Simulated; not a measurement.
# W6Sb5B2, PBE: a self-consistent calculation at fixed positions

Program: an electronic-structure code (development build), plane waves with its own PAW datasets. The cell is a known structure type with other elements put in, then strained and with its atoms displaced. It was generated, and needn't be a real material.

## Input

Lengths are in Å, energies in eV and positions fractional. Keys for the starting density, mixing and convergence are left out.

```yaml
crystal:
  lattice:
    - [6.668434, 0.033173, -0.1187]
    - [-3.305488, 5.798464, 0.036969]
    - [-0.100726, -0.02193, 5.563997]
  atoms:
    - { symbol: W, position: [0.261708, 0.005423, 0.259559] }
    - { symbol: W, position: [0.738144, 0.740454, 0.752352] }
    - { symbol: W, position: [0.003901, 0.260893, 0.266732] }
    - { symbol: W, position: [0.257476, 0.997006, 0.73918] }
    - { symbol: W, position: [0.742348, 0.752965, 0.253417] }
    - { symbol: W, position: [0.003618, 0.250401, 0.750067] }
    - { symbol: Sb, position: [0.324908, 0.656362, 0.497917] }
    - { symbol: Sb, position: [0.663277, 0.33383, 0.497887] }
    - { symbol: Sb, position: [0.00347, 0.601091, 0.996351] }
    - { symbol: Sb, position: [0.583123, 0.99067, 0.992874] }
    - { symbol: Sb, position: [0.398357, 0.39261, 0.993995] }
    - { symbol: B, position: [0.000114, 0.000595, 0.981857] }
    - { symbol: B, position: [0.996696, 0.000902, 0.495748] }
kpoints:
  mp_grid: { grid: [3, 3, 3], shift: [0.0, 0.5, 0.5] }
magnetization:
  spin_polarized: false
scf:
  occupations: { method: fermi_dirac }
  lower_state_search: "off"
hamiltonian:
  pseudopotentials: { kind: paw }
  xc: pbe
basis:
  ecutwfc: 420
```

## Result

- Free energy: -95037.5707 eV per cell, -7310.5824 eV per atom (its zero depends on the PAW datasets)
- Energy extrapolated to zero smearing: -95037.4646 eV per cell
- Valence electrons: 165
- k-points at the start of the run: 14
- Spin: not polarised

Electrons near each atom are the smooth valence density's integral over a sphere (radii in Å: W 1.40, Sb 1.40, B 1.15). The spheres may overlap, only waves up to 11 Å⁻¹ are summed, and the values aren't ionic charges.

| Atom | Electrons |
|---|---|
| W 1 | 12.80 |
| W 2 | 12.82 |
| W 3 | 12.77 |
| W 4 | 12.88 |
| W 5 | 12.75 |
| W 6 | 12.91 |
| Sb 7 | 13.33 |
| Sb 8 | 13.29 |
| Sb 9 | 13.48 |
| Sb 10 | 13.53 |
| Sb 11 | 13.53 |
| B 12 | 3.50 |
| B 13 | 3.54 |

Long-wave Fourier components of the smooth valence density, as its integral over the cell times exp(-iG·r), in electrons:

| h k l | d, Å | Re | Im |
|---|---|---|---|
| 0 1 0 | 5.815 | 6.08 | -0.28 |
| 1 0 0 | 5.807 | 4.59 | -2.48 |
| 1 -1 0 | 5.758 | 6.10 | 0.16 |
| 0 0 1 | 5.561 | 9.71 | 1.28 |
| 1 0 -1 | 4.088 | 2.33 | 0.38 |
| 1 -1 -1 | 4.056 | 3.15 | -0.98 |
| 0 1 -1 | 4.034 | 4.25 | 1.44 |
| 0 1 1 | 4.004 | 3.53 | 1.77 |
| 1 0 1 | 3.948 | 2.31 | 0.13 |
| 1 -1 1 | 3.947 | 3.72 | 0.06 |
| 1 1 0 | 3.365 | -9.82 | -13.5 |
| 1 -2 0 | 3.337 | -6.19 | -12.8 |
| 2 -1 0 | 3.333 | -6.79 | 16.2 |
| 1 1 -1 | 2.911 | -29.8 | 17.3 |

This state isn't known to be the ground state.
